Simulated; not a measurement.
# NiCr2Se4, r2SCAN: a self-consistent calculation at fixed positions

Program: an electronic-structure code (development build), plane waves with its own PAW datasets. The cell is a known structure type with other elements put in, then strained and with its atoms displaced. It was generated, and needn't be a real material.

## Input

Lengths are in Å, energies in eV and positions fractional. Keys for the starting density, mixing and convergence are left out.

```yaml
crystal:
  lattice:
    - [-0.00224, 3.690392, -0.010138]
    - [6.383418, -0.00389, 0.020138]
    - [-3.10202, 1.863583, -5.976682]
  atoms:
    - { symbol: Ni, position: [0.518159, 0.497115, 0.984661] }
    - { symbol: Cr, position: [0.260532, 0.783685, 0.540603] }
    - { symbol: Cr, position: [0.757821, 0.258681, 0.493065] }
    - { symbol: Se, position: [0.884675, 0.487025, 0.269246] }
    - { symbol: Se, position: [0.183213, 0.492398, 0.707302] }
    - { symbol: Se, position: [0.393579, 0.958699, 0.220406] }
    - { symbol: Se, position: [0.625941, 0.052657, 0.73747] }
kpoints:
  mp_grid: { grid: [5, 3, 3], shift: [0.0, 0.0, 0.0] }
magnetization:
  spin_polarized: false
scf:
  occupations: { method: fermi_dirac }
  lower_state_search: "off"
hamiltonian:
  pseudopotentials: { kind: paw }
  xc: r2scan
basis:
  ecutwfc: 500
```

## Result

- Free energy: -34522.9873 eV per cell, -4931.8553 eV per atom (its zero depends on the PAW datasets)
- Energy extrapolated to zero smearing: -34522.7765 eV per cell
- Valence electrons: 110
- k-points at the start of the run: 23
- Spin: not polarised

Electrons near each atom are the smooth valence density's integral over a sphere (radii in Å: Ni 1.38, Cr 1.40, Se 1.40). The spheres may overlap, only waves up to 11 Å⁻¹ are summed, and the values aren't ionic charges.

| Atom | Electrons |
|---|---|
| Ni 1 | 17.34 |
| Cr 2 | 13.16 |
| Cr 3 | 13.37 |
| Se 4 | 15.04 |
| Se 5 | 15.23 |
| Se 6 | 14.92 |
| Se 7 | 15.15 |

Long-wave Fourier components of the smooth valence density, as the integral over the cell of the density times exp(-iG·r), in electrons:

| h k l | d, Å | Re | Im |
|---|---|---|---|
| 0 0 1 | 5.962 | -11.8 | 3.93 |
| 0 1 0 | 5.656 | -15.6 | -3.34 |
| 0 1 -1 | 5.599 | -15.3 | 2.32 |
| 1 0 1 | 3.531 | -12.1 | -3.76 |
| 1 0 0 | 3.520 | -18.6 | -0.20 |
| 0 1 1 | 3.392 | -6.57 | 0.79 |
| 0 1 -2 | 3.356 | -18.9 | 7.12 |
| 1 -1 1 | 3.197 | 8.05 | 0.84 |
| 1 1 0 | 3.193 | 8.31 | -1.93 |
| 0 2 -1 | 3.192 | 16.7 | -1.93 |
| 0 0 2 | 2.981 | -9.90 | -9.74 |
| 0 2 0 | 2.828 | 34.1 | 6.67 |
| 1 1 1 | 2.828 | -36.1 | 5.55 |
| 1 -1 0 | 2.819 | -35.6 | 0.85 |

This state isn't known to be the ground state. Spin polarisation was switched off, and a magnetic state may lie much lower.
